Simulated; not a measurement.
# HSiGaCa, a composed functional: a self-consistent calculation at fixed positions

Program: an electronic-structure code (development build), plane waves with its own PAW datasets. The cell is strained, with displaced atoms. It was generated, and needn't be a real material.

## Input

Lengths are in Å, energies in eV and positions fractional. Keys for the starting density, mixing and convergence are left out.

```yaml
crystal:
  lattice:
    - [4.196992, -0.015857, 0.016859]
    - [-2.112229, 3.623197, -0.003251]
    - [0.019627, 0.006961, 4.899736]
  atoms:
    - { symbol: H, position: [0.625426, 0.310043, 0.933017] }
    - { symbol: Si, position: [0.353816, 0.659439, 0.387742] }
    - { symbol: Ga, position: [0.718426, 0.312216, 0.568901] }
    - { symbol: Ca, position: [0.009142, 0.010365, 0.005868] }
kpoints:
  mp_grid: { grid: [5, 5, 4], shift: [0.0, 0.0, 0.5] }
magnetization:
  spin_polarized: false
scf:
  occupations: { method: fermi_dirac, width: 0.0759 }
  lower_state_search: "off"
hamiltonian:
  pseudopotentials: { kind: paw }
  xc: { exchange: r2scan, correlation: pbe }
basis:
  ecutwfc: 500
```

## Result

- Free energy: -6267.9795 eV per cell, -1566.9949 eV per atom (its zero depends on the PAW datasets)
- Energy extrapolated to zero smearing: -6267.9787 eV per cell
- Valence electrons: 28
- k-points at the start of the run: 50
- Spin: not polarised

Electrons near each atom are the smooth valence density's integral over a sphere (radii in Å: H 0.66, Si 1.40, Ga 1.40, Ca 1.40). The spheres may overlap, only waves up to 11 Å⁻¹ are summed, and the values aren't ionic charges.

| Atom | Electrons |
|---|---|
| H 1 | 0.65 |
| Si 2 | 3.27 |
| Ga 3 | 12.11 |
| Ca 4 | 8.37 |

Long-wave Fourier components of the smooth valence density, as its integral over the cell times exp(-iG·r), in electrons:

| h k l | d, Å | Re | Im |
|---|---|---|---|
| 0 0 1 | 4.900 | -3.64 | 3.03 |
| 1 -1 0 | 3.642 | -2.83 | -4.57 |
| 1 0 0 | 3.618 | 2.73 | 8.55 |
| 0 1 0 | 3.615 | 1.30 | -8.90 |
| 1 -1 1 | 2.930 | 15.2 | 0.06 |
| 1 0 1 | 2.922 | 2.58 | -8.00 |
| 1 -1 -1 | 2.915 | 9.20 | 6.49 |
| 0 1 1 | 2.913 | 12.9 | 4.56 |
| 0 1 -1 | 2.905 | 4.37 | 7.30 |
| 1 0 -1 | 2.899 | 11.3 | -6.48 |
| 0 0 2 | 2.450 | 10.4 | -5.63 |
| 2 -1 0 | 2.098 | 9.41 | -5.08 |
| 1 -2 0 | 2.097 | 10.3 | -3.75 |
| 1 1 0 | 2.083 | 11.2 | -1.62 |

This state isn't known to be the ground state.
